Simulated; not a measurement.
# Pt8Eu2B2, PBE: a self-consistent calculation at fixed positions

Program: an electronic-structure code (development build), plane waves with its own PAW datasets. The cell is disordered. It was generated, and needn't be a real material.

## Input

Lengths are in Å, energies in eV and positions fractional. Keys for the starting density, mixing and convergence are left out.

```yaml
crystal:
  lattice:
    - [6.870853, 0.325367, -0.53012]
    - [0.615873, 6.158211, 0.147168]
    - [-1.520731, -0.411061, 5.208414]
  atoms:
    - { symbol: Pt, position: [0.98587, 0.664512, 0.477331] }
    - { symbol: Pt, position: [0.823647, 0.36198, 0.60263] }
    - { symbol: Pt, position: [0.114472, 0.430786, 0.054184] }
    - { symbol: Pt, position: [0.361074, 0.67639, 0.985469] }
    - { symbol: Pt, position: [0.449949, 0.528378, 0.55561] }
    - { symbol: Pt, position: [0.585309, 0.246976, 0.921808] }
    - { symbol: Eu, position: [0.970254, 0.968773, 0.918084] }
    - { symbol: Pt, position: [0.596572, 0.06758, 0.338674] }
    - { symbol: Pt, position: [0.740311, 0.630451, 0.996756] }
    - { symbol: Eu, position: [0.272808, 0.99076, 0.547255] }
    - { symbol: B, position: [0.226855, 0.399494, 0.709652] }
    - { symbol: B, position: [0.892216, 0.321236, 0.224643] }
kpoints:
  mp_grid: { grid: [3, 3, 4], shift: [0.5, 0.5, 0.5] }
magnetization:
  spin_polarized: false
scf:
  occupations: { method: fermi_dirac }
  lower_state_search: "off"
hamiltonian:
  pseudopotentials: { kind: paw }
  xc: pbe
basis:
  ecutwfc: 420
```

## Result

- Free energy: -118016.6823 eV per cell, -9834.7235 eV per atom (its zero depends on the PAW datasets)
- Energy extrapolated to zero smearing: -118015.7973 eV per cell
- Valence electrons: 184
- k-points at the start of the run: 18
- Spin: not polarised

Electrons near each atom are the smooth valence density's integral over a sphere (radii in Å: Pt 1.40, Eu 1.40, B 1.15). The spheres may overlap, only waves up to 11 Å⁻¹ are summed, and the values aren't ionic charges.

| Atom | Electrons |
|---|---|
| Pt 1 | 17.08 |
| Pt 2 | 17.19 |
| Pt 3 | 17.12 |
| Pt 4 | 17.08 |
| Pt 5 | 17.10 |
| Pt 6 | 17.13 |
| Eu 7 | 14.84 |
| Pt 8 | 16.82 |
| Pt 9 | 17.19 |
| Eu 10 | 14.82 |
| B 11 | 2.78 |
| B 12 | 2.73 |

Long-wave Fourier components of the smooth valence density, as its integral over the cell times exp(-iG·r), in electrons:

| h k l | d, Å | Re | Im |
|---|---|---|---|
| 1 0 0 | 6.399 | -3.73 | 8.61 |
| 0 1 0 | 6.123 | -25.8 | 1.07 |
| 0 0 1 | 5.084 | 7.01 | 13.5 |
| 1 0 -1 | 4.898 | 1.09 | 3.04 |
| 1 1 0 | 4.727 | 11.4 | 7.04 |
| 1 -1 0 | 4.173 | -19.5 | -11.3 |
| 1 1 -1 | 4.082 | -9.37 | -19.9 |
| 0 1 -1 | 3.973 | -11.0 | 10.4 |
| 0 1 1 | 3.852 | -4.07 | -3.62 |
| 1 -1 -1 | 3.611 | 6.03 | 8.69 |
| 1 0 1 | 3.439 | 2.07 | 4.52 |
| 2 0 -1 | 3.270 | 12.1 | -14.9 |
| 2 0 0 | 3.199 | 9.89 | 3.29 |
| 2 1 -1 | 3.079 | 14.7 | -7.74 |

This state isn't known to be the ground state.
